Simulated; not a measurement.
# TiS4LiNb2C, a composed functional: a self-consistent calculation at fixed positions

Program: an electronic-structure code (development build), plane waves with its own PAW datasets. The cell is a stack of two films. It was generated, and needn't be a real material.

## Input

Lengths are in Å, energies in eV and positions fractional. Keys for the starting density, mixing and convergence are left out.

```yaml
crystal:
  lattice:
    - [7.449022, -0.027678, 0.083337]
    - [0.012638, -3.42978, -0.014865]
    - [0.071499, 0.027931, 6.515414]
  atoms:
    - { symbol: Ti, position: [0.871224, 0.893821, 0.213186], spin: 1.0 }
    - { symbol: S, position: [0.104051, 0.410103, 0.332839], spin: 0.0 }
    - { symbol: S, position: [0.618236, 0.399862, 0.072156], spin: 0.0 }
    - { symbol: Li, position: [0.372675, 0.878853, 0.200858], spin: 0.0 }
    - { symbol: Nb, position: [0.420085, 0.928778, 0.864643], spin: -1.0 }
    - { symbol: Nb, position: [0.132897, 0.426845, 0.693753], spin: 1.0 }
    - { symbol: S, position: [0.964288, 0.92514, 0.857948], spin: 0.0 }
    - { symbol: S, position: [0.620451, 0.401591, 0.697781], spin: 0.0 }
    - { symbol: C, position: [0.274034, 0.930532, 0.52202], spin: 0.0 }
kpoints:
  mp_grid: { grid: [3, 5, 3], shift: [0.5, 0.0, 0.5] }
magnetization:
  spin_polarized: true
scf:
  occupations: { method: cold, width: 0.1323 }
hamiltonian:
  pseudopotentials: { kind: paw }
  xc: { exchange: r2scan, correlation: pbe }
basis:
  ecutwfc: 500
```

## Result

- Free energy: -15710.8586 eV per cell, -1745.6510 eV per atom (its zero depends on the PAW datasets)
- Energy extrapolated to zero smearing: -15710.8602 eV per cell
- Valence electrons: 69
- k-points at the start of the run: 23
- Spin: collinear
- Total spin moment of the cell: about -0.7 μB

Electrons near each atom are the smooth valence density's integral over a sphere (radii in Å: Ti 1.40, S 1.32, Li 1.40, Nb 1.40, C 1.06). The spheres may overlap, only waves up to 11 Å⁻¹ are summed, and the values aren't ionic charges. The spin moments are the program's own, from other spheres that don't overlap.

| Atom | Electrons | Spin moment, μB |
|---|---|---|
| Ti 1 | 10.64 | 0.82 |
| S 2 | 5.48 | -0.04 |
| S 3 | 5.44 | -0.14 |
| Li 4 | 3.05 | -0.07 |
| Nb 5 | 11.32 | -0.49 |
| Nb 6 | 11.54 | -0.07 |
| S 7 | 5.61 | -0.03 |
| S 8 | 5.32 | -0.23 |
| C 9 | 3.51 | -0.03 |

Long-wave Fourier components of the smooth valence density, as its integral over the cell times exp(-iG·r), in electrons:

| h k l | d, Å | Re | Im |
|---|---|---|---|
| 1 0 0 | 7.447 | 4.26 | -6.72 |
| 0 0 1 | 6.514 | 6.58 | 8.72 |
| 1 0 1 | 4.958 | 4.10 | 0.90 |
| 1 0 -1 | 4.850 | -18.5 | 14.0 |
| 2 0 0 | 3.724 | 5.16 | 1.19 |
| 0 1 0 | 3.430 | 4.99 | 3.26 |
| 2 0 1 | 3.264 | 15.9 | 12.4 |
| 0 0 2 | 3.257 | -15.3 | -1.47 |
| 2 0 -1 | 3.202 | -2.73 | 5.11 |
| 1 1 0 | 3.124 | -4.32 | 1.40 |
| 1 -1 0 | 3.106 | -1.95 | 1.75 |
| 0 1 -1 | 3.046 | 2.58 | 8.89 |
| 0 1 1 | 3.024 | 11.8 | -0.84 |
| 1 0 2 | 3.009 | -3.45 | -4.37 |

This state isn't known to be the ground state.
